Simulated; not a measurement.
# Ba2CaOsO6, a composed functional: a self-consistent calculation at fixed positions

Program: an electronic-structure code (development build), plane waves with its own PAW datasets. The cell is strained, with displaced atoms. It was generated, and needn't be a real material.

## Input

Lengths are in Å, energies in eV and positions fractional. Keys for the starting density, mixing and convergence are left out.

```yaml
crystal:
  lattice:
    - [-0.014196, 4.172391, 4.329158]
    - [4.182688, -0.033129, 4.348091]
    - [4.17857, 4.187206, -0.029011]
  atoms:
    - { symbol: Ba, position: [0.236627, 0.266711, 0.234636] }
    - { symbol: Ba, position: [0.721965, 0.744325, 0.732913] }
    - { symbol: Ca, position: [0.489503, 0.483284, 0.519441] }
    - { symbol: Os, position: [0.993324, 0.963703, 0.999496] }
    - { symbol: O, position: [0.722759, 0.24645, 0.272364] }
    - { symbol: O, position: [0.269453, 0.748995, 0.188412] }
    - { symbol: O, position: [0.241045, 0.798118, 0.747543] }
    - { symbol: O, position: [0.765573, 0.227892, 0.762197] }
    - { symbol: O, position: [0.202599, 0.256335, 0.78315] }
    - { symbol: O, position: [0.766186, 0.762429, 0.241173] }
kpoints:
  mp_grid: { grid: [4, 4, 4], shift: [0.5, 0.0, 0.0] }
magnetization:
  spin_polarized: false
scf:
  occupations: { method: fermi_dirac }
  lower_state_search: "off"
hamiltonian:
  pseudopotentials: { kind: paw }
  xc: { exchange: { slater: 0.16, b88: 0.84 }, correlation: lyp }
basis:
  ecutwfc: 420
```

## Result

- Free energy: -28415.0694 eV per cell, -2841.5069 eV per atom (its zero depends on the PAW datasets)
- Energy extrapolated to zero smearing: -28414.9317 eV per cell
- Valence electrons: 82
- k-points at the start of the run: 32
- Spin: not polarised

Electrons near each atom are the smooth valence density's integral over a sphere (radii in Å: Ba 1.40, Ca 1.40, Os 1.40, O 0.95). The spheres may overlap, only waves up to 11 Å⁻¹ are summed, and the values aren't ionic charges.

| Atom | Electrons |
|---|---|
| Ba 1 | 7.34 |
| Ba 2 | 7.36 |
| Ca 3 | 8.97 |
| Os 4 | 15.49 |
| O 5 | 5.60 |
| O 6 | 5.65 |
| O 7 | 5.78 |
| O 8 | 5.67 |
| O 9 | 5.59 |
| O 10 | 5.69 |

Long-wave Fourier components of the smooth valence density, as its integral over the cell times exp(-iG·r), in electrons:

| h k l | d, Å | Re | Im |
|---|---|---|---|
| 0 1 0 | 4.922 | 6.15 | 1.56 |
| 0 0 1 | 4.915 | 7.73 | 1.28 |
| 1 0 0 | 4.893 | 5.47 | 0.14 |
| 1 1 1 | 4.871 | 9.84 | 2.98 |
| 1 1 0 | 4.353 | 17.8 | 2.19 |
| 1 0 1 | 4.196 | 18.6 | -2.12 |
| 0 1 1 | 4.188 | 17.5 | 4.80 |
| 0 1 -1 | 3.038 | 12.3 | 2.24 |
| 1 0 -1 | 3.022 | 12.7 | -3.79 |
| 1 2 1 | 3.014 | 11.5 | 10.8 |
| 2 1 1 | 3.004 | 11.7 | 5.21 |
| 1 -1 0 | 2.971 | 12.1 | 0.05 |
| 1 1 2 | 2.958 | 12.3 | 2.00 |
| 1 1 -1 | 2.615 | -0.78 | -0.26 |

This state isn't known to be the ground state.
